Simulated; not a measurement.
# O8Be6Sr2, r2SCAN: a self-consistent calculation at fixed positions

Program: an electronic-structure code (development build), plane waves with its own PAW datasets. The cell is a known structure type with other elements put in, at an estimated volume, with no exact symmetry. It was generated, and needn't be a real material.

## Input

Lengths are in Å, energies in eV and positions fractional. Keys for the starting density, mixing and convergence are left out.

```yaml
crystal:
  lattice:
    - [4.73792737, -0.00122418, 0.01352144]
    - [-2.37002414, 4.03358331, 0.04713461]
    - [0.0262721, 0.12091512, 8.94626772]
  atoms:
    - { symbol: O, position: [0.677671, 0.337917, 0.237919] }
    - { symbol: O, position: [0.349686, 0.660432, 0.757632] }
    - { symbol: Be, position: [0.021859, 0.006751, 0.999878] }
    - { symbol: Be, position: [0.006812, 0.01708, 0.508109] }
    - { symbol: O, position: [0.660609, 0.003788, 0.99916] }
    - { symbol: O, position: [0.345807, 0.346796, 0.499559] }
    - { symbol: O, position: [0.004827, 0.677032, 0.008686] }
    - { symbol: O, position: [0.660351, 0.985552, 0.49386] }
    - { symbol: O, position: [0.33015, 0.340427, 0.005089] }
    - { symbol: O, position: [0.029384, 0.681887, 0.50482] }
    - { symbol: Sr, position: [0.339464, 0.658763, 0.245682] }
    - { symbol: Sr, position: [0.64006, 0.326418, 0.748885] }
    - { symbol: Be, position: [0.330279, 0.661283, 0.571213] }
    - { symbol: Be, position: [0.322616, 0.650039, 0.931551] }
    - { symbol: Be, position: [0.653968, 0.322324, 0.078928] }
    - { symbol: Be, position: [0.660104, 0.337014, 0.435559] }
kpoints:
  mp_grid: { grid: [5, 5, 2], shift: [0.5, 0.5, 0.0] }
magnetization:
  spin_polarized: false
scf:
  occupations: { method: fermi_dirac, width: 0.0892 }
  lower_state_search: "off"
hamiltonian:
  pseudopotentials: { kind: paw }
  xc: r2scan
basis:
  ecutwfc: 500
```

## Result

- Free energy: -12244.5926 eV per cell, -765.2870 eV per atom (its zero depends on the PAW datasets)
- Energy extrapolated to zero smearing: -12244.5926 eV per cell
- Valence electrons: 80
- k-points at the start of the run: 26
- Spin: not polarised

Electrons near each atom are the smooth valence density's integral over a sphere (radii in Å: O 0.95, Be 1.31, Sr 1.40). The spheres may overlap, only waves up to 11 Å⁻¹ are summed, and the values aren't ionic charges.

| Atom | Electrons |
|---|---|
| O 1 | 5.85 |
| O 2 | 5.82 |
| Be 3 | 4.56 |
| Be 4 | 4.19 |
| O 5 | 5.83 |
| O 6 | 5.93 |
| O 7 | 5.88 |
| O 8 | 5.88 |
| O 9 | 5.94 |
| O 10 | 5.86 |
| Sr 11 | 8.04 |
| Sr 12 | 8.03 |
| Be 13 | 4.47 |
| Be 14 | 4.48 |
| Be 15 | 4.81 |
| Be 16 | 3.58 |

Long-wave Fourier components of the smooth valence density, as the integral over the cell of the density times exp(-iG·r), in electrons:

| h k l | d, Å | Re | Im |
|---|---|---|---|
| 0 0 1 | 8.944 | 0.95 | -0.51 |
| 0 0 2 | 4.472 | 13.1 | -1.78 |
| 1 -1 0 | 4.086 | -10.3 | 0.85 |
| 1 0 0 | 4.084 | -13.7 | -1.40 |
| 0 1 0 | 4.032 | -11.9 | 0.64 |
| 1 0 1 | 3.741 | 0.80 | -0.82 |
| 1 -1 -1 | 3.729 | -0.58 | -1.31 |
| 0 1 1 | 3.713 | -0.27 | -0.35 |
| 1 -1 1 | 3.704 | -0.08 | 0.68 |
| 1 0 -1 | 3.689 | -0.49 | 1.62 |
| 0 1 -1 | 3.639 | -0.28 | -1.09 |
| 1 0 2 | 3.044 | 10.4 | -1.86 |
| 0 1 2 | 3.035 | 9.81 | 2.24 |
| 1 -1 -2 | 3.030 | 10.2 | -0.21 |

This state isn't known to be the ground state.
